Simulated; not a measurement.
# VFe, PBE: a self-consistent calculation at fixed positions

Program: an electronic-structure code (development build), plane waves with its own PAW datasets. The cell matches entry 1522880 of the Crystallography Open Database, at 0.988 times its volume per atom.

## Input

Lengths are in Å, energies in eV and positions fractional. Keys for the starting density, mixing and convergence are left out.

```yaml
crystal:
  lattice:
    - [2.8978, 0.0, 0.0]
    - [0.0, 2.8978, 0.0]
    - [0.0, 0.0, 2.8978]
  atoms:
    - { symbol: V, position: [0.5, 0.5, 0.5] }
    - { symbol: Fe, position: [0.0, 0.0, 0.0] }
kpoints:
  mp_grid: { grid: [6, 6, 6], shift: [0.0, 0.0, 0.0] }
magnetization:
  spin_polarized: false
scf:
  occupations: { method: fermi_dirac }
  lower_state_search: "off"
hamiltonian:
  pseudopotentials: { kind: paw }
  xc: pbe
basis:
  ecutwfc: 420
```

## Result

- Free energy: -7393.1311 eV per cell, -3696.5656 eV per atom (its zero depends on the PAW datasets)
- Energy extrapolated to zero smearing: -7393.0642 eV per cell
- Valence electrons: 29
- k-points at the start of the run: 20
- Spin: not polarised

Electrons near each atom are the smooth valence density's integral over a sphere (radii in Å: V 1.40, Fe 1.40). The spheres may overlap, only waves up to 11 Å⁻¹ are summed, and the values aren't ionic charges.

| Atom | Electrons |
|---|---|
| V 1 | 12.52 |
| Fe 2 | 16.09 |

Long-wave Fourier components of the smooth valence density, as its integral over the cell times exp(-iG·r), in electrons:

| h k l | d, Å | Re | Im |
|---|---|---|---|
| 0 0 1 | 2.898 | 3.12 | 0.00 |
| 0 1 0 | 2.898 | 3.12 | 0.00 |
| 1 0 0 | 2.898 | 3.12 | 0.00 |
| 0 1 1 | 2.049 | 14.3 | 0.00 |
| 0 1 -1 | 2.049 | 14.3 | 0.00 |
| 1 0 1 | 2.049 | 14.3 | 0.00 |
| 1 0 -1 | 2.049 | 14.3 | 0.00 |
| 1 1 0 | 2.049 | 14.3 | 0.00 |
| 1 -1 0 | 2.049 | 14.3 | 0.00 |
| 1 1 1 | 1.673 | 2.37 | 0.00 |
| 1 1 -1 | 1.673 | 2.37 | 0.00 |
| 1 -1 1 | 1.673 | 2.37 | 0.00 |
| 1 -1 -1 | 1.673 | 2.37 | 0.00 |
| 0 0 2 | 1.449 | 9.06 | 0.00 |

This state isn't known to be the ground state.
